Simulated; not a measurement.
# Na8K4, r2SCAN: a self-consistent calculation at fixed positions

Program: an electronic-structure code (development build), plane waves with its own PAW datasets. The cell is a known structure type with other elements put in, then strained and with its atoms displaced. It was generated, and needn't be a real material.

## Input

Lengths are in Å, energies in eV and positions fractional. Keys for the starting density, mixing and convergence are left out.

```yaml
crystal:
  lattice:
    - [6.413767, -0.006696, 0.010657]
    - [-3.212682, 5.546446, -0.004677]
    - [0.017218, 0.001216, 10.275986]
  atoms:
    - { symbol: Na, position: [0.837087, 0.657238, 0.244818] }
    - { symbol: Na, position: [0.150984, 0.848297, 0.753116] }
    - { symbol: Na, position: [0.346201, 0.177789, 0.249981] }
    - { symbol: Na, position: [0.168302, 0.332092, 0.742001] }
    - { symbol: Na, position: [0.835191, 0.171451, 0.251082] }
    - { symbol: Na, position: [0.634925, 0.810466, 0.752412] }
    - { symbol: K, position: [0.324589, 0.654782, 0.05457] }
    - { symbol: K, position: [0.654365, 0.322695, 0.577902] }
    - { symbol: K, position: [0.340618, 0.704708, 0.430127] }
    - { symbol: K, position: [0.665694, 0.33166, 0.926596] }
    - { symbol: Na, position: [0.001722, 0.000402, 0.989936] }
    - { symbol: Na, position: [0.003538, 0.995232, 0.496399] }
kpoints:
  mp_grid: { grid: [3, 3, 2], shift: [0.0, 0.0, 0.5] }
magnetization:
  spin_polarized: false
scf:
  occupations: { method: fermi_dirac }
  lower_state_search: "off"
hamiltonian:
  pseudopotentials: { kind: paw }
  xc: r2scan
basis:
  ecutwfc: 500
```

## Result

- Free energy: -18075.5170 eV per cell, -1506.2931 eV per atom (its zero depends on the PAW datasets)
- Energy extrapolated to zero smearing: -18075.3977 eV per cell
- Valence electrons: 108
- k-points at the start of the run: 9
- Spin: not polarised

Electrons near each atom are the smooth valence density's integral over a sphere (radii in Å: Na 1.40, K 1.40). The spheres may overlap, only waves up to 11 Å⁻¹ are summed, and the values aren't ionic charges.

| Atom | Electrons |
|---|---|
| Na 1 | 8.33 |
| Na 2 | 8.36 |
| Na 3 | 8.34 |
| Na 4 | 8.35 |
| Na 5 | 8.34 |
| Na 6 | 8.35 |
| K 7 | 7.86 |
| K 8 | 7.87 |
| K 9 | 7.86 |
| K 10 | 7.87 |
| Na 11 | 8.35 |
| Na 12 | 8.35 |

Long-wave Fourier components of the smooth valence density, as its integral over the cell times exp(-iG·r), in electrons:

| h k l | d, Å | Re | Im |
|---|---|---|---|
| 0 0 1 | 10.276 | 0.49 | 1.64 |
| 1 -1 0 | 5.557 | 8.96 | -2.17 |
| 1 0 0 | 5.547 | 8.14 | -0.95 |
| 0 1 0 | 5.543 | 9.75 | -0.22 |
| 0 0 2 | 5.138 | -13.4 | 1.42 |
| 1 -1 1 | 4.894 | -3.00 | 2.71 |
| 1 0 1 | 4.887 | 5.06 | -0.49 |
| 1 -1 -1 | 4.882 | 4.52 | -1.46 |
| 0 1 1 | 4.879 | -5.98 | 0.30 |
| 0 1 -1 | 4.878 | 1.87 | -0.21 |
| 1 0 -1 | 4.875 | -3.77 | 1.16 |
| 1 -1 2 | 3.778 | -1.45 | 0.80 |
| 1 0 2 | 3.775 | 0.51 | -1.07 |
| 0 1 2 | 3.769 | -0.61 | 4.81 |

This state isn't known to be the ground state.
